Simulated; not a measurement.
# P, PBE: a self-consistent calculation at fixed positions

Program: an electronic-structure code (development build), plane waves with its own PAW datasets. The system is an isolated atom, molecule or cluster in a periodic box.

## Input

Lengths are in Å, energies in eV and positions fractional. Keys for the starting density, mixing and convergence are left out.

```yaml
crystal:
  lattice:
    - [10.546816, 0.0, 0.0]
    - [0.0, 10.628048, 0.0]
    - [0.0, 0.0, 10.842883]
  atoms:
    - { symbol: P, position: [0.5, 0.5, 0.5], spin: 2.0 }
kpoints:
  mp_grid: { grid: [1, 1, 1], shift: [0.0, 0.0, 0.0] }
magnetization:
  spin_polarized: true
scf:
  occupations: { method: gaussian, width: 0.0165 }
hamiltonian:
  pseudopotentials: { kind: paw }
  xc: pbe
basis:
  ecutwfc: 420
total_charge: 1
```

## Result

- Free energy: -743.7618 eV per cell, -743.7618 eV per atom (its zero depends on the PAW datasets)
- Energy extrapolated to zero smearing: -743.7618 eV per cell
- Valence electrons: 4
- k-points at the start of the run: 1
- Spin: collinear
- Total spin moment of the cell: about 2.0 μB

Electrons near each atom are the smooth valence density's integral over a sphere (radii in Å: P 1.39). The spheres may overlap, only waves up to 11 Å⁻¹ are summed, and the values aren't ionic charges. The spin moments are the program's own, from other spheres that don't overlap.

| Atom | Electrons | Spin moment, μB |
|---|---|---|
| P 1 | 3.27 | 2.00 |

Long-wave Fourier components of the smooth valence density, as its integral over the cell times exp(-iG·r), in electrons:

| h k l | d, Å | Re | Im |
|---|---|---|---|
| 0 0 1 | 10.843 | -3.78 | 0.00 |
| 0 1 0 | 10.628 | -3.68 | 0.00 |
| 1 0 0 | 10.547 | -3.68 | 0.00 |
| 0 1 1 | 7.590 | 3.48 | 0.00 |
| 0 1 -1 | 7.590 | 3.48 | 0.00 |
| 1 0 1 | 7.560 | 3.48 | 0.00 |
| 1 0 -1 | 7.560 | 3.48 | 0.00 |
| 1 1 0 | 7.486 | 3.39 | 0.00 |
| 1 -1 0 | 7.486 | 3.39 | 0.00 |
| 1 1 1 | 6.161 | -3.20 | 0.00 |
| 1 1 -1 | 6.161 | -3.20 | 0.00 |
| 1 -1 1 | 6.161 | -3.20 | 0.00 |
| 1 -1 -1 | 6.161 | -3.20 | 0.00 |
| 0 0 2 | 5.421 | 3.20 | 0.00 |

This state isn't known to be the ground state.
